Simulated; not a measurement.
# As4Ag2Nd2, r2SCAN: a self-consistent calculation at fixed positions

Program: an electronic-structure code (development build), plane waves with its own PAW datasets. The cell matches entry 1509202 of the Crystallography Open Database, at 1.026 times its volume per atom.

## Input

Lengths are in Å, energies in eV and positions fractional. Keys for the starting density, mixing and convergence are left out.

```yaml
crystal:
  lattice:
    - [4.04620901, 0.0, 0.0]
    - [0.0, 4.08604482, 0.0]
    - [0.0, 0.0, 10.59047632]
  atoms:
    - { symbol: As, position: [0.25, 0.25, 0.1793] }
    - { symbol: As, position: [0.75, 0.75, 0.8207] }
    - { symbol: Ag, position: [0.25, 0.75, 0.0001] }
    - { symbol: Ag, position: [0.75, 0.25, 0.9999] }
    - { symbol: Nd, position: [0.25, 0.25, 0.7301] }
    - { symbol: Nd, position: [0.75, 0.75, 0.2699] }
    - { symbol: As, position: [0.25, 0.75, 0.4955] }
    - { symbol: As, position: [0.75, 0.25, 0.5045] }
kpoints:
  mp_grid: { grid: [5, 5, 2], shift: [0.0, 0.5, 0.0] }
magnetization:
  spin_polarized: false
scf:
  occupations: { method: fermi_dirac, width: 0.0521 }
  lower_state_search: standard
hamiltonian:
  pseudopotentials: { kind: paw }
  xc: r2scan
basis:
  ecutwfc: 500
```

## Result

- Free energy: -49357.7713 eV per cell, -6169.7214 eV per atom (its zero depends on the PAW datasets)
- Energy extrapolated to zero smearing: -49357.6230 eV per cell
- Valence electrons: 126
- k-points at the start of the run: 26 (the crystal's symmetry wasn't imposed)
- Spin: not polarised

Electrons near each atom are the smooth valence density's integral over a sphere (radii in Å: As 1.40, Ag 1.40, Nd 1.40). The spheres may overlap, only waves up to 11 Å⁻¹ are summed, and the values aren't ionic charges.

| Atom | Electrons |
|---|---|
| As 1 | 14.16 |
| As 2 | 14.16 |
| Ag 3 | 18.13 |
| Ag 4 | 18.13 |
| Nd 5 | 11.48 |
| Nd 6 | 11.48 |
| As 7 | 13.91 |
| As 8 | 13.91 |

Long-wave Fourier components of the smooth valence density, as its integral over the cell times exp(-iG·r), in electrons:

| h k l | d, Å | Re | Im |
|---|---|---|---|
| 0 0 1 | 10.591 | 16.9 | 0.00 |
| 0 0 2 | 5.295 | 21.9 | 0.00 |
| 0 1 1 | 3.812 | -3.61 | 0.00 |
| 0 1 -1 | 3.812 | 3.61 | 0.00 |
| 1 0 1 | 3.780 | -5.02 | 0.00 |
| 1 0 -1 | 3.780 | 5.02 | 0.00 |
| 0 0 3 | 3.530 | -9.83 | 0.00 |
| 0 1 2 | 3.235 | -21.1 | 0.00 |
| 0 1 -2 | 3.235 | 21.1 | 0.00 |
| 1 0 2 | 3.215 | -18.7 | 0.00 |
| 1 0 -2 | 3.215 | 18.7 | 0.00 |
| 1 1 0 | 2.875 | 12.3 | 0.00 |
| 1 -1 0 | 2.875 | -12.3 | 0.00 |
| 1 1 1 | 2.775 | -1.94 | 0.01 |

This state isn't known to be the ground state.
